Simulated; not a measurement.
# Te6Ta4, a composed functional: a self-consistent calculation at fixed positions

Program: an electronic-structure code (development build), plane waves with its own PAW datasets. The cell matches entry 1539830 of the Crystallography Open Database, at 1.027 times its volume per atom.

## Input

Lengths are in Å, energies in eV and positions fractional. Keys for the starting density, mixing and convergence are left out.

```yaml
crystal:
  lattice:
    - [0.0, 3.526092, 0.0]
    - [0.374522, -1.763046, 7.283786]
    - [10.326556, -1.763046, 0.0]
  atoms:
    - { symbol: Te, position: [0.10522, 0.23811, 0.97233] }
    - { symbol: Te, position: [0.89478, 0.76189, 0.02767] }
    - { symbol: Ta, position: [0.2301, 0.07108, 0.38912] }
    - { symbol: Ta, position: [0.7699, 0.92892, 0.61088] }
    - { symbol: Ta, position: [0.41688, 0.97715, 0.85661] }
    - { symbol: Ta, position: [0.58312, 0.02285, 0.14339] }
    - { symbol: Te, position: [0.18734, 0.66164, 0.71304] }
    - { symbol: Te, position: [0.81266, 0.33836, 0.28696] }
    - { symbol: Te, position: [0.43128, 0.22389, 0.63867] }
    - { symbol: Te, position: [0.56872, 0.77611, 0.36133] }
kpoints:
  mp_grid: { grid: [4, 2, 1], shift: [0, 0, 0] }
magnetization:
  spin_polarized: false
scf:
  occupations: { method: fermi_dirac }
hamiltonian:
  pseudopotentials: { kind: paw }
  xc:
    exchange: pbe
    correlation: pbe
    exx: { coeff: 0.112, omega: 0.317 }
basis:
  ecutwfc: 420
```

## Result

The hybrid ran on the mesh above. Its free energy and density were then corrected to a 5×3×2 mesh, by adding the change that a PBE run showed between the two meshes.

- Free energy: -81625.3367 eV per cell, -8162.5337 eV per atom (its zero depends on the PAW datasets)
- Valence electrons: 148
- k-points at the start of the run: 6
- Spin: not polarised

Electrons near each atom are the smooth valence density's integral over a sphere (radii in Å: Te 1.40, Ta 1.40). The spheres may overlap, only waves up to 11 Å⁻¹ are summed, and the values aren't ionic charges.

| Atom | Electrons |
|---|---|
| Te 1 | 14.20 |
| Te 2 | 14.20 |
| Ta 3 | 11.18 |
| Ta 4 | 11.18 |
| Ta 5 | 11.12 |
| Ta 6 | 11.12 |
| Te 7 | 14.21 |
| Te 8 | 14.21 |
| Te 9 | 14.24 |
| Te 10 | 14.24 |

Long-wave Fourier components of the smooth valence density, as its integral over the cell times exp(-iG·r), in electrons:

| h k l | d, Å | Re | Im |
|---|---|---|---|
| 0 0 1 | 10.313 | -0.18 | 0.00 |
| 0 1 0 | 7.284 | 34.8 | 0.00 |
| 0 1 1 | 6.099 | -4.92 | 0.00 |
| 0 1 -1 | 5.811 | 6.34 | 0.00 |
| 0 0 2 | 5.157 | -4.34 | 0.00 |
| 0 1 2 | 4.314 | 10.2 | 0.00 |
| 0 1 -2 | 4.110 | 11.6 | 0.00 |
| 0 2 0 | 3.642 | -26.4 | 0.00 |
| 0 2 1 | 3.491 | 9.37 | 0.00 |
| 0 0 3 | 3.438 | 43.5 | 0.00 |
| 1 0 0 | 3.387 | -5.34 | 0.00 |
| 1 -1 -1 | 3.387 | -5.35 | 0.00 |
| 0 2 -1 | 3.380 | -16.6 | 0.00 |
| 1 0 -1 | 3.374 | -6.72 | 0.00 |

This state isn't known to be the ground state.
